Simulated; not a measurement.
# O6PtNa2H6, PBE: a self-consistent calculation at fixed positions

Program: an electronic-structure code (development build), plane waves with its own PAW datasets. The cell is strained, with displaced atoms. It was generated, and needn't be a real material.

## Input

Lengths are in Å, energies in eV and positions fractional. Keys for the starting density, mixing and convergence are left out.

```yaml
crystal:
  lattice:
    - [2.962328, 5.026719, 0.062166]
    - [-2.901067, 4.99135, 0.039091]
    - [0.018817, 0.047673, 4.717305]
  atoms:
    - { symbol: O, position: [0.305878, 0.716962, 0.262316] }
    - { symbol: O, position: [0.999673, 0.271691, 0.267973] }
    - { symbol: O, position: [0.73, 0.973952, 0.248752] }
    - { symbol: O, position: [0.717808, 0.258152, 0.735818] }
    - { symbol: O, position: [0.019949, 0.704997, 0.723121] }
    - { symbol: O, position: [0.276989, 0.031977, 0.750425] }
    - { symbol: Pt, position: [0.989773, 0.007007, 0.019467] }
    - { symbol: Na, position: [0.33308, 0.346505, 0.994412] }
    - { symbol: Na, position: [0.674258, 0.65462, 0.97811] }
    - { symbol: H, position: [0.354499, 0.794454, 0.384659] }
    - { symbol: H, position: [0.857173, 0.356244, 0.403302] }
    - { symbol: H, position: [0.796617, 0.858706, 0.382227] }
    - { symbol: H, position: [0.663245, 0.184969, 0.609972] }
    - { symbol: H, position: [0.137443, 0.649559, 0.571603] }
    - { symbol: H, position: [0.22792, 0.134203, 0.587404] }
kpoints:
  mp_grid: { grid: [4, 4, 4], shift: [0.0, 0.0, 0.5] }
magnetization:
  spin_polarized: false
scf:
  occupations: { method: fermi_dirac }
  lower_state_search: "off"
hamiltonian:
  pseudopotentials: { kind: paw }
  xc: pbe
basis:
  ecutwfc: 420
```

## Result

- Free energy: -18994.8441 eV per cell, -1266.3229 eV per atom (its zero depends on the PAW datasets)
- Energy extrapolated to zero smearing: -18994.8441 eV per cell
- Valence electrons: 78
- k-points at the start of the run: 32
- Spin: not polarised

Electrons near each atom are the smooth valence density's integral over a sphere (radii in Å: O 0.95, Pt 1.40, Na 1.40, H 0.66). The spheres may overlap, only waves up to 11 Å⁻¹ are summed, and the values aren't ionic charges.

| Atom | Electrons |
|---|---|
| O 1 | 5.91 |
| O 2 | 5.87 |
| O 3 | 6.00 |
| O 4 | 5.92 |
| O 5 | 5.85 |
| O 6 | 5.86 |
| Pt 7 | 17.26 |
| Na 8 | 8.40 |
| Na 9 | 8.35 |
| H 10 | 1.37 |
| H 11 | 1.07 |
| H 12 | 1.40 |
| H 13 | 1.31 |
| H 14 | 1.18 |
| H 15 | 1.18 |

Long-wave Fourier components of the smooth valence density, as its integral over the cell times exp(-iG·r), in electrons:

| h k l | d, Å | Re | Im |
|---|---|---|---|
| 1 0 0 | 5.087 | 13.9 | 0.66 |
| 0 1 0 | 5.034 | 13.4 | -0.99 |
| 1 1 0 | 5.008 | 13.5 | 0.72 |
| 0 0 1 | 4.716 | 23.7 | -0.54 |
| 1 0 1 | 3.488 | 4.50 | -0.67 |
| 1 1 1 | 3.469 | 2.90 | -2.39 |
| 0 1 1 | 3.448 | 6.02 | -2.81 |
| 0 1 -1 | 3.436 | 1.82 | 1.31 |
| 1 0 -1 | 3.430 | 2.54 | 2.61 |
| 1 1 -1 | 3.400 | 6.16 | 2.70 |
| 1 -1 0 | 2.932 | 12.2 | 2.45 |
| 2 1 0 | 2.916 | 10.2 | 1.20 |
| 1 2 0 | 2.886 | 9.87 | -0.94 |
| 2 0 0 | 2.543 | -5.50 | 2.02 |

This state isn't known to be the ground state.
